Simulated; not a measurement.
# CH4, a composed functional: a self-consistent calculation at fixed positions

Program: an electronic-structure code (development build), plane waves with its own PAW datasets. The system is an isolated atom, molecule or cluster in a periodic box.

## Input

Lengths are in Å, energies in eV and positions fractional. Keys for the starting density, mixing and convergence are left out.

```yaml
crystal:
  lattice:
    - [9.806021, 0.0, 0.0]
    - [0.0, 10.099648, 0.0]
    - [0.0, 0.0, 10.435676]
  atoms:
    - { symbol: C, position: [0.502405532, 0.491341974, 0.509369674], spin: 1.0 }
    - { symbol: H, position: [0.450436495, 0.497998984, 0.416565567], spin: 0.0 }
    - { symbol: H, position: [0.430698295, 0.490377611, 0.583434433], spin: 0.0 }
    - { symbol: H, position: [0.561174292, 0.587286499, 0.511568319], spin: 0.0 }
    - { symbol: H, position: [0.569301705, 0.412713501, 0.518875821], spin: 0.0 }
kpoints:
  mp_grid: { grid: [1, 1, 1], shift: [0.0, 0.0, 0.0] }
magnetization:
  spin_polarized: true
scf:
  occupations: { method: fermi_dirac }
hamiltonian:
  pseudopotentials: { kind: paw }
  xc: { exchange: slater, correlation: none }
basis:
  ecutwfc: 420
total_charge: 1
```

## Result

- Free energy: -279.8285 eV per cell, -55.9657 eV per atom (its zero depends on the PAW datasets)
- Energy extrapolated to zero smearing: -279.8148 eV per cell
- Valence electrons: 7
- k-points at the start of the run: 1
- Spin: collinear
- Total spin moment of the cell: about 1.0 μB

Electrons near each atom are the smooth valence density's integral over a sphere (radii in Å: C 1.06, H 0.66). The spheres may overlap, only waves up to 11 Å⁻¹ are summed, and the values aren't ionic charges. The spin moments are the program's own, from other spheres that don't overlap.

| Atom | Electrons | Spin moment, μB |
|---|---|---|
| C 1 | 4.42 | 0.11 |
| H 2 | 0.72 | 0.10 |
| H 3 | 0.88 | 0.00 |
| H 4 | 0.64 | 0.16 |
| H 5 | 0.89 | 0.01 |

Long-wave Fourier components of the smooth valence density, as its integral over the cell times exp(-iG·r), in electrons:

| h k l | d, Å | Re | Im |
|---|---|---|---|
| 0 0 1 | 10.436 | -6.54 | 0.40 |
| 0 1 0 | 10.100 | -6.53 | -0.32 |
| 1 0 0 | 9.806 | -6.49 | 0.09 |
| 0 1 1 | 7.257 | 6.18 | -0.07 |
| 0 1 -1 | 7.257 | 6.02 | 0.67 |
| 1 0 1 | 7.146 | 6.09 | -0.50 |
| 1 0 -1 | 7.146 | 6.05 | 0.22 |
| 1 1 0 | 7.035 | 6.11 | 0.28 |
| 1 -1 0 | 7.035 | 6.01 | -0.31 |
| 1 1 1 | 5.833 | -5.81 | 0.13 |
| 1 1 -1 | 5.833 | -5.61 | -0.54 |
| 1 -1 1 | 5.833 | -5.57 | 0.67 |
| 1 -1 -1 | 5.833 | -5.66 | 0.02 |
| 0 0 2 | 5.218 | 5.34 | -0.71 |

This state isn't known to be the ground state.
